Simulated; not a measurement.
# MnAuSb, a composed functional: a self-consistent calculation at fixed positions

Program: an electronic-structure code (development build), plane waves with its own PAW datasets. The cell is strained, with displaced atoms. It was generated, and needn't be a real material.

## Input

Lengths are in Å, energies in eV and positions fractional. Keys for the starting density, mixing and convergence are left out.

```yaml
crystal:
  lattice:
    - [-0.144329, 3.027728, 3.18228]
    - [3.118238, -0.080405, 3.118356]
    - [3.168487, 3.014053, -0.130654]
  atoms:
    - { symbol: Mn, position: [0.441983, 0.568503, 0.489026], spin: 4.5 }
    - { symbol: Au, position: [0.25667, 0.282147, 0.198062], spin: 0.0 }
    - { symbol: Sb, position: [0.041505, 0.999557, 0.975902], spin: 0.0 }
kpoints:
  mp_grid: { grid: [3, 3, 3], shift: [0, 0, 0] }
magnetization:
  spin_polarized: true
scf:
  occupations: { method: fermi_dirac }
hamiltonian:
  pseudopotentials: { kind: paw }
  xc:
    exchange: hjs_pbesol
    correlation: pbesol
    exx: { coeff: 0.19, omega: 0.275 }
basis:
  ecutwfc: 420
```

## Result

The hybrid ran on the mesh above. Its free energy and density were then corrected to a 5×5×5 mesh, by adding the change that a PBEsol run showed between the two meshes.

- Free energy: -23338.4951 eV per cell, -7779.4984 eV per atom (its zero depends on the PAW datasets)
- Valence electrons: 49
- k-points at the start of the run: 14
- Spin: collinear
- Total spin moment of the cell: about 4.9 μB

Electrons near each atom are the smooth valence density's integral over a sphere (radii in Å: Mn 1.40, Au 1.40, Sb 1.40). The spheres may overlap, only waves up to 11 Å⁻¹ are summed, and the values aren't ionic charges. The spin moments are the program's own, from other spheres that don't overlap.

| Atom | Electrons | Spin moment, μB |
|---|---|---|
| Mn 1 | 14.04 | 4.22 |
| Au 2 | 18.17 | 0.06 |
| Sb 3 | 13.29 | 0.01 |

Long-wave Fourier components of the smooth valence density, as its integral over the cell times exp(-iG·r), in electrons:

| h k l | d, Å | Re | Im |
|---|---|---|---|
| 1 0 0 | 3.731 | -1.32 | -20.6 |
| 0 0 1 | 3.709 | 3.17 | -12.2 |
| 0 1 0 | 3.640 | -2.83 | -8.48 |
| 1 1 1 | 3.516 | -2.37 | 12.1 |
| 1 1 0 | 3.211 | 7.71 | -0.08 |
| 0 1 1 | 3.210 | 6.96 | -3.91 |
| 1 0 1 | 3.059 | 6.98 | 0.10 |
| 1 0 -1 | 2.342 | 23.1 | -3.43 |
| 1 -1 0 | 2.250 | 20.6 | 5.66 |
| 0 1 -1 | 2.240 | 21.1 | -9.22 |
| 1 2 1 | 2.204 | 22.1 | -5.06 |
| 2 1 1 | 2.190 | 21.8 | 1.02 |
| 1 1 2 | 2.181 | 21.9 | 4.09 |
| 1 -1 -1 | 1.973 | 0.82 | -0.63 |

This state isn't known to be the ground state.
